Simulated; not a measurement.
# CCl2, r2SCAN: a self-consistent calculation at fixed positions

Program: an electronic-structure code (development build), plane waves with its own PAW datasets. The system is an isolated atom, molecule or cluster in a periodic box.

## Input

Lengths are in Å, energies in eV and positions fractional. Keys for the starting density, mixing and convergence are left out.

```yaml
crystal:
  lattice:
    - [14.01818, 0.0, 0.0]
    - [0.0, 14.01818, 0.0]
    - [0.0, 0.0, 14.01818]
  atoms:
    - { symbol: C, position: [0.5, 0.5, 0.5] }
    - { symbol: Cl, position: [0.5, 0.5, 0.6300694] }
    - { symbol: Cl, position: [0.5, 0.5, 0.3699306] }
kpoints:
  mp_grid: { grid: [1, 1, 1], shift: [0.0, 0.0, 0.0] }
magnetization:
  spin_polarized: false
scf:
  occupations: { method: gaussian, width: 0.0237 }
  lower_state_search: "off"
hamiltonian:
  pseudopotentials: { kind: paw }
  xc: r2scan
basis:
  ecutwfc: 500
```

## Result

- Free energy: -2412.5944 eV per cell, -804.1981 eV per atom (its zero depends on the PAW datasets)
- Energy extrapolated to zero smearing: -2412.5828 eV per cell
- Valence electrons: 18
- k-points at the start of the run: 1
- Spin: not polarised

Electrons near each atom are the smooth valence density's integral over a sphere (radii in Å: C 1.06, Cl 1.28). The spheres may overlap, only waves up to 11 Å⁻¹ are summed, and the values aren't ionic charges.

| Atom | Electrons |
|---|---|
| C 1 | 3.40 |
| Cl 2 | 6.22 |
| Cl 3 | 6.22 |

Long-wave Fourier components of the smooth valence density, as its integral over the cell times exp(-iG·r), in electrons:

| h k l | d, Å | Re | Im |
|---|---|---|---|
| 0 0 1 | 14.018 | -13.1 | 0.00 |
| 0 1 0 | 14.018 | -17.4 | 0.00 |
| 1 0 0 | 14.018 | -17.4 | 0.00 |
| 0 1 1 | 9.912 | 12.7 | 0.00 |
| 0 1 -1 | 9.912 | 12.7 | 0.00 |
| 1 0 1 | 9.912 | 12.7 | 0.00 |
| 1 0 -1 | 9.912 | 12.7 | 0.00 |
| 1 1 0 | 9.912 | 16.8 | 0.00 |
| 1 -1 0 | 9.912 | 16.8 | 0.00 |
| 1 1 1 | 8.093 | -12.3 | 0.00 |
| 1 1 -1 | 8.093 | -12.3 | 0.00 |
| 1 -1 1 | 8.093 | -12.3 | 0.00 |
| 1 -1 -1 | 8.093 | -12.3 | 0.00 |
| 0 0 2 | 7.009 | 2.67 | 0.00 |

This state isn't known to be the ground state.
